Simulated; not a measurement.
# Pu2Pt6, PBE: a self-consistent calculation at fixed positions

Program: an electronic-structure code (development build), plane waves with its own PAW datasets. The cell matches entry 1538579 of the Crystallography Open Database, at 1.020 times its volume per atom.

## Input

Lengths are in Å, energies in eV and positions fractional. Keys for the starting density, mixing and convergence are left out.

```yaml
crystal:
  lattice:
    - [4.13474985, 4.13474985, 0.0]
    - [4.13474985, -4.13474985, 0.0]
    - [0.0, 0.0, 4.13474985]
  atoms:
    - { symbol: Pu, position: [0.0, 0.0, 0.0], spin: 5.0 }
    - { symbol: Pu, position: [0.5, 0.5, 0.0], spin: 5.0 }
    - { symbol: Pt, position: [0.25, 0.75, 0.5] }
    - { symbol: Pt, position: [0.75, 0.25, 0.5] }
    - { symbol: Pt, position: [0.25, 0.25, 0.5] }
    - { symbol: Pt, position: [0.75, 0.75, 0.5] }
    - { symbol: Pt, position: [0.0, 0.5, 0.0] }
    - { symbol: Pt, position: [0.5, 0.0, 0.0] }
kpoints:
  mp_grid: { grid: [3, 3, 4], shift: [0.5, 0.5, 0.5] }
magnetization:
  spin_polarized: true
scf:
  occupations: { method: fermi_dirac, width: 0.0115 }
hamiltonian:
  pseudopotentials: { kind: paw }
  xc: pbe
basis:
  ecutwfc: 420
```

## Result

- Free energy: -105287.3437 eV per cell, -13160.9180 eV per atom (its zero depends on the PAW datasets)
- Energy extrapolated to zero smearing: -105287.3410 eV per cell
- Valence electrons: 140
- k-points at the start of the run: 18 (the crystal's symmetry wasn't imposed)
- Spin: collinear
- Total spin moment of the cell: about 8.9 μB

Electrons near each atom are the smooth valence density's integral over a sphere (radii in Å: Pu 1.40, Pt 1.40). The spheres may overlap, only waves up to 11 Å⁻¹ are summed, and the values aren't ionic charges. The spin moments are the program's own, from other spheres that don't overlap.

| Atom | Electrons | Spin moment, μB |
|---|---|---|
| Pu 1 | 13.43 | 4.38 |
| Pu 2 | 13.43 | 4.38 |
| Pt 3 | 17.02 | -0.07 |
| Pt 4 | 17.02 | -0.07 |
| Pt 5 | 17.02 | -0.07 |
| Pt 6 | 17.02 | -0.07 |
| Pt 7 | 17.02 | -0.06 |
| Pt 8 | 17.02 | -0.06 |

Long-wave Fourier components of the smooth valence density, as the integral over the cell of the density times exp(-iG·r), in electrons:

| h k l | d, Å | Re | Im |
|---|---|---|---|
| 0 0 1 | 4.135 | -6.57 | 0.00 |
| 1 1 0 | 4.135 | -6.57 | 0.00 |
| 1 -1 0 | 4.135 | -6.58 | 0.00 |
| 0 2 0 | 2.924 | -6.89 | 0.00 |
| 1 1 1 | 2.924 | -6.88 | 0.00 |
| 1 1 -1 | 2.924 | -6.88 | 0.00 |
| 1 -1 1 | 2.924 | -6.88 | 0.00 |
| 1 -1 -1 | 2.924 | -6.88 | 0.00 |
| 2 0 0 | 2.924 | -6.89 | 0.00 |
| 0 2 1 | 2.387 | 60.4 | 0.00 |
| 0 2 -1 | 2.387 | 60.4 | 0.00 |
| 2 0 1 | 2.387 | 60.5 | 0.00 |
| 2 0 -1 | 2.387 | 60.4 | 0.00 |
| 0 0 2 | 2.067 | 47.9 | 0.00 |

This state isn't known to be the ground state. An open f shell has many self-consistent states, and a run often ends in a higher one.
